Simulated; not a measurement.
# Gd2Ru4Si2C2N, PBE: a self-consistent calculation at fixed positions

Program: an electronic-structure code (development build), plane waves with its own PAW datasets. The cell is a crystal's, with a point defect. It was generated, and needn't be a real material.

## Input

Lengths are in Å, energies in eV and positions fractional. Keys for the starting density, mixing and convergence are left out.

```yaml
crystal:
  lattice:
    - [3.855177, -0.005739, 0.069873]
    - [1.935882, -5.618872, 0.086804]
    - [-0.130569, 0.067073, -7.108429]
  atoms:
    - { symbol: Gd, position: [0.049743, 0.908444, 0.748917] }
    - { symbol: Gd, position: [0.938746, 0.098852, 0.247933] }
    - { symbol: Ru, position: [0.670521, 0.670728, 0.439593] }
    - { symbol: Ru, position: [0.327912, 0.331546, 0.941998] }
    - { symbol: Ru, position: [0.340558, 0.327006, 0.560359] }
    - { symbol: Ru, position: [0.668312, 0.670577, 0.0567] }
    - { symbol: Si, position: [0.764576, 0.458925, 0.748618] }
    - { symbol: Si, position: [0.242982, 0.533045, 0.249756] }
    - { symbol: C, position: [0.491045, 0.005595, 0.001497] }
    - { symbol: C, position: [0.498685, 0.99932, 0.500091] }
    - { symbol: "N", position: [0.853314, 0.327583, 0.568844] }
kpoints:
  mp_grid: { grid: [5, 3, 3], shift: [0.0, 0.0, 0.0] }
magnetization:
  spin_polarized: false
scf:
  occupations: { method: fermi_dirac }
  lower_state_search: "off"
hamiltonian:
  pseudopotentials: { kind: paw }
  xc: pbe
basis:
  ecutwfc: 420
```

## Result

- Free energy: -44324.9967 eV per cell, -4029.5452 eV per atom (its zero depends on the PAW datasets)
- Energy extrapolated to zero smearing: -44324.1464 eV per cell
- Valence electrons: 121
- k-points at the start of the run: 23
- Spin: not polarised

Electrons near each atom are the smooth valence density's integral over a sphere (radii in Å: Gd 1.40, Ru 1.40, Si 1.40, C 1.06, N 1.02). The spheres may overlap, only waves up to 11 Å⁻¹ are summed, and the values aren't ionic charges.

| Atom | Electrons |
|---|---|
| Gd 1 | 15.89 |
| Gd 2 | 15.89 |
| Ru 3 | 15.64 |
| Ru 4 | 15.60 |
| Ru 5 | 16.16 |
| Ru 6 | 15.49 |
| Si 7 | 5.52 |
| Si 8 | 3.87 |
| C 9 | 3.94 |
| C 10 | 3.97 |
| N 11 | 5.53 |

Long-wave Fourier components of the smooth valence density, as its integral over the cell times exp(-iG·r), in electrons:

| h k l | d, Å | Re | Im |
|---|---|---|---|
| 0 0 1 | 7.104 | -3.85 | 1.99 |
| 0 1 0 | 5.615 | -2.01 | -4.70 |
| 0 1 -1 | 4.446 | -1.77 | 3.72 |
| 0 1 1 | 4.366 | 4.49 | 2.67 |
| 1 1 0 | 3.647 | -3.48 | -3.00 |
| 1 0 0 | 3.642 | -2.40 | 3.97 |
| 0 0 2 | 3.552 | 13.3 | -3.23 |
| 1 1 -1 | 3.300 | 12.6 | 1.85 |
| 1 0 -1 | 3.279 | -18.2 | -4.18 |
| 1 0 1 | 3.204 | 15.2 | -1.97 |
| 1 1 1 | 3.193 | -15.7 | 3.18 |
| 0 1 -2 | 3.027 | -22.5 | -2.12 |
| 0 1 2 | 2.977 | -27.9 | -0.83 |
| 0 2 0 | 2.808 | -8.58 | 2.27 |

This state isn't known to be the ground state.
